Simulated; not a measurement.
# Sb4Pt3, PBE: a self-consistent calculation at fixed positions

Program: an electronic-structure code (development build), plane waves with its own PAW datasets. The cell is a known structure type with other elements put in, then strained and with its atoms displaced. It was generated, and needn't be a real material.

## Input

Lengths are in Å, energies in eV and positions fractional. Keys for the starting density, mixing and convergence are left out.

```yaml
crystal:
  lattice:
    - [1.924467, 3.364286, -0.016249]
    - [-2.028881, 3.424569, -0.091774]
    - [0.272541, -2.459269, 12.208133]
  atoms:
    - { symbol: Sb, position: [0.103018, 0.226087, 0.445818] }
    - { symbol: Sb, position: [0.810295, 0.850953, 0.548565] }
    - { symbol: Sb, position: [0.249314, 0.276954, 0.853554] }
    - { symbol: Sb, position: [0.679962, 0.772319, 0.159166] }
    - { symbol: Pt, position: [0.944373, 0.052028, 0.996603] }
    - { symbol: Pt, position: [0.43693, 0.402114, 0.27805] }
    - { symbol: Pt, position: [0.634466, 0.540833, 0.723951] }
kpoints:
  mp_grid: { grid: [5, 5, 2], shift: [0.0, 0.5, 0.5] }
magnetization:
  spin_polarized: false
scf:
  occupations: { method: fermi_dirac }
  lower_state_search: "off"
hamiltonian:
  pseudopotentials: { kind: paw }
  xc: pbe
basis:
  ecutwfc: 420
```

## Result

- Free energy: -63504.7213 eV per cell, -9072.1030 eV per atom (its zero depends on the PAW datasets)
- Energy extrapolated to zero smearing: -63504.6502 eV per cell
- Valence electrons: 114
- k-points at the start of the run: 25
- Spin: not polarised

Electrons near each atom are the smooth valence density's integral over a sphere (radii in Å: Sb 1.40, Pt 1.40). The spheres may overlap, only waves up to 11 Å⁻¹ are summed, and the values aren't ionic charges.

| Atom | Electrons |
|---|---|
| Sb 1 | 13.43 |
| Sb 2 | 13.42 |
| Sb 3 | 13.06 |
| Sb 4 | 13.08 |
| Pt 5 | 16.83 |
| Pt 6 | 17.00 |
| Pt 7 | 16.91 |

Long-wave Fourier components of the smooth valence density, as its integral over the cell times exp(-iG·r), in electrons:

| h k l | d, Å | Re | Im |
|---|---|---|---|
| 0 0 1 | 12.161 | 0.75 | -0.72 |
| 0 0 2 | 6.080 | -2.30 | 2.47 |
| 0 0 3 | 4.054 | -6.34 | 2.47 |
| 0 1 -1 | 3.429 | 7.66 | 0.63 |
| 0 1 0 | 3.427 | -3.14 | -9.64 |
| 1 1 -1 | 3.387 | -3.12 | 0.31 |
| 1 0 0 | 3.361 | -0.48 | 10.7 |
| 1 1 0 | 3.316 | -4.69 | -1.80 |
| 1 0 -1 | 3.304 | 4.64 | -5.97 |
| 1 1 -2 | 3.212 | 0.42 | 1.45 |
| 0 1 -2 | 3.186 | 5.07 | 1.55 |
| 0 1 1 | 3.182 | 7.66 | -4.64 |
| 1 0 1 | 3.179 | -1.58 | 4.30 |
| 0 0 4 | 3.040 | 19.7 | 3.07 |

This state isn't known to be the ground state.
